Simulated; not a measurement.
# BrAg, a composed functional: a self-consistent calculation at fixed positions

Program: an electronic-structure code (development build), plane waves with its own PAW datasets. The cell matches entry 1509151 of the Crystallography Open Database, at 1.043 times its volume per atom.

## Input

Lengths are in Å, energies in eV and positions fractional. Keys for the starting density, mixing and convergence are left out.

```yaml
crystal:
  lattice:
    - [0.0, 2.91054, 2.91054]
    - [2.91054, 0.0, 2.91054]
    - [2.91054, 2.91054, 0.0]
  atoms:
    - { symbol: Br, position: [0.5, 0.5, 0.5] }
    - { symbol: Ag, position: [0.0, 0.0, 0.0] }
kpoints:
  mp_grid: { grid: [5, 5, 5], shift: [0.0, 0.0, 0.0] }
magnetization:
  spin_polarized: false
scf:
  occupations: { method: fermi_dirac }
  lower_state_search: "off"
hamiltonian:
  pseudopotentials: { kind: paw }
  xc: { exchange: r2scan, correlation: pbe }
basis:
  ecutwfc: 500
```

## Result

- Free energy: -10396.9618 eV per cell, -5198.4809 eV per atom (its zero depends on the PAW datasets)
- Energy extrapolated to zero smearing: -10396.9618 eV per cell
- Valence electrons: 26
- k-points at the start of the run: 10
- Spin: not polarised

Electrons near each atom are the smooth valence density's integral over a sphere (radii in Å: Br 1.40, Ag 1.40). The spheres may overlap, only waves up to 11 Å⁻¹ are summed, and the values aren't ionic charges.

| Atom | Electrons |
|---|---|
| Br 1 | 6.12 |
| Ag 2 | 17.84 |

Long-wave Fourier components of the smooth valence density, as its integral over the cell times exp(-iG·r), in electrons:

| h k l | d, Å | Re | Im |
|---|---|---|---|
| 0 0 1 | 3.361 | 10.2 | 0.00 |
| 0 1 0 | 3.361 | 10.2 | 0.00 |
| 1 0 0 | 3.361 | 10.2 | 0.00 |
| 1 1 1 | 3.361 | 10.2 | 0.00 |
| 0 1 1 | 2.910 | 15.1 | 0.00 |
| 1 0 1 | 2.910 | 15.1 | 0.00 |
| 1 1 0 | 2.910 | 15.1 | 0.00 |
| 1 2 1 | 2.058 | 9.70 | 0.00 |
| 2 1 1 | 2.058 | 9.70 | 0.00 |
| 0 1 -1 | 2.058 | 9.70 | 0.00 |
| 1 0 -1 | 2.058 | 9.70 | 0.00 |
| 1 1 2 | 2.058 | 9.70 | 0.00 |
| 1 -1 0 | 2.058 | 9.70 | 0.00 |
| 0 1 2 | 1.755 | 6.74 | 0.00 |

This state isn't known to be the ground state.
